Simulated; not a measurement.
# Tl2Tm2, r2SCAN: a self-consistent calculation at fixed positions

Program: an electronic-structure code (development build), plane waves with its own PAW datasets. The cell is disordered. It was generated, and needn't be a real material.

## Input

Lengths are in Å, energies in eV and positions fractional. Keys for the starting density, mixing and convergence are left out.

```yaml
crystal:
  lattice:
    - [5.038091, -0.265011, 1.276294]
    - [0.487059, 4.820468, -0.21865]
    - [-0.292508, -0.385478, 4.563682]
  atoms:
    - { symbol: Tl, position: [0.776346, 0.788057, 0.084638] }
    - { symbol: Tl, position: [0.653239, 0.268188, 0.5088] }
    - { symbol: Tm, position: [0.095871, 0.243804, 0.865263] }
    - { symbol: Tm, position: [0.238244, 0.68623, 0.390344] }
kpoints:
  mp_grid: { grid: [4, 4, 4], shift: [0.5, 0.5, 0.5] }
magnetization:
  spin_polarized: false
scf:
  occupations: { method: fermi_dirac }
  lower_state_search: standard
hamiltonian:
  pseudopotentials: { kind: paw }
  xc: r2scan
basis:
  ecutwfc: 500
```

## Result

- Free energy: -48761.2533 eV per cell, -12190.3133 eV per atom (its zero depends on the PAW datasets)
- Energy extrapolated to zero smearing: -48760.9511 eV per cell
- Valence electrons: 72
- k-points at the start of the run: 32
- Spin: not polarised

Electrons near each atom are the smooth valence density's integral over a sphere (radii in Å: Tl 1.40, Tm 1.40). The spheres may overlap, only waves up to 11 Å⁻¹ are summed, and the values aren't ionic charges.

| Atom | Electrons |
|---|---|
| Tl 1 | 11.47 |
| Tl 2 | 11.44 |
| Tm 3 | 20.95 |
| Tm 4 | 20.90 |

Long-wave Fourier components of the smooth valence density, as its integral over the cell times exp(-iG·r), in electrons:

| h k l | d, Å | Re | Im |
|---|---|---|---|
| 1 0 0 | 5.103 | 13.5 | -12.2 |
| 0 1 0 | 4.796 | -5.59 | -1.76 |
| 0 0 1 | 4.462 | -3.39 | -2.16 |
| 1 0 1 | 3.735 | 14.9 | 16.3 |
| 1 1 0 | 3.609 | 5.86 | 0.45 |
| 0 1 -1 | 3.530 | -19.1 | -12.3 |
| 1 -1 0 | 3.391 | -3.93 | 14.3 |
| 1 0 -1 | 3.077 | 13.0 | -1.75 |
| 1 -1 1 | 3.060 | 23.5 | 22.5 |
| 0 1 1 | 3.055 | 32.6 | -5.36 |
| 1 1 1 | 2.845 | -11.6 | -26.2 |
| 1 1 -1 | 2.768 | -41.0 | -3.30 |
| 2 0 0 | 2.551 | -16.1 | -18.9 |
| 1 -1 -1 | 2.442 | 29.1 | -4.00 |

This state isn't known to be the ground state.
